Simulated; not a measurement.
# K2B6Re2, a composed functional: a self-consistent calculation at fixed positions

Program: an electronic-structure code (development build), plane waves with its own PAW datasets. The cell is a known structure type with other elements put in, at an estimated volume. It was generated, and needn't be a real material.

## Input

Lengths are in Å, energies in eV and positions fractional. Keys for the starting density, mixing and convergence are left out.

```yaml
crystal:
  lattice:
    - [5.477547, 0.0, 0.0]
    - [-2.738774, 4.743698, 0.0]
    - [0.0, 0.0, 5.490479]
  atoms:
    - { symbol: K, position: [0.3333, 0.6667, 0.25] }
    - { symbol: K, position: [0.6666, 0.3333, 0.75] }
    - { symbol: B, position: [0.774, 0.548, 0.25] }
    - { symbol: B, position: [0.226, 0.774, 0.75] }
    - { symbol: B, position: [0.452, 0.226, 0.25] }
    - { symbol: B, position: [0.226, 0.452, 0.75] }
    - { symbol: B, position: [0.774, 0.226, 0.25] }
    - { symbol: B, position: [0.548, 0.774, 0.75] }
    - { symbol: Re, position: [0.0, 0.0, 0.0] }
    - { symbol: Re, position: [0.0, 0.0, 0.5] }
kpoints:
  mp_grid: { grid: [2, 2, 2], shift: [0, 0, 0] }
magnetization:
  spin_polarized: false
scf:
  occupations: { method: fermi_dirac }
hamiltonian:
  pseudopotentials: { kind: paw }
  xc:
    exchange: pbe
    correlation: pbe
    exx: { coeff: 0.183, omega: 0.103 }
basis:
  ecutwfc: 420
```

## Result

The hybrid ran on the mesh above. Its free energy and density were then corrected to a 4×4×4 mesh, by adding the change that a PBE run showed between the two meshes.

- Free energy: -25739.4258 eV per cell, -2573.9426 eV per atom (its zero depends on the PAW datasets)
- Valence electrons: 66
- k-points at the start of the run: 6
- Spin: not polarised

Electrons near each atom are the smooth valence density's integral over a sphere (radii in Å: K 1.40, B 1.15, Re 1.40). The spheres may overlap, only waves up to 11 Å⁻¹ are summed, and the values aren't ionic charges.

| Atom | Electrons |
|---|---|
| K 1 | 8.08 |
| K 2 | 8.08 |
| B 3 | 2.77 |
| B 4 | 2.77 |
| B 5 | 2.77 |
| B 6 | 2.77 |
| B 7 | 2.77 |
| B 8 | 2.77 |
| Re 9 | 13.31 |
| Re 10 | 13.31 |

Long-wave Fourier components of the smooth valence density, as its integral over the cell times exp(-iG·r), in electrons:

| h k l | d, Å | Re | Im |
|---|---|---|---|
| 0 1 0 | 4.744 | 13.2 | 0.00 |
| 1 0 0 | 4.744 | 13.2 | 0.00 |
| 1 -1 0 | 4.744 | 13.2 | 0.00 |
| 0 1 1 | 3.590 | 4.49 | 0.00 |
| 0 1 -1 | 3.590 | -4.49 | 0.00 |
| 1 0 1 | 3.590 | -4.49 | 0.00 |
| 1 0 -1 | 3.590 | 4.49 | 0.00 |
| 1 -1 1 | 3.590 | 4.49 | 0.00 |
| 1 -1 -1 | 3.590 | -4.49 | 0.00 |
| 0 0 2 | 2.745 | -1.77 | 0.00 |
| 1 1 0 | 2.739 | 24.1 | 0.00 |
| 1 -2 0 | 2.739 | 24.1 | 0.00 |
| 2 -1 0 | 2.739 | 24.1 | 0.01 |
| 0 1 2 | 2.376 | 17.0 | 0.00 |

This state isn't known to be the ground state.
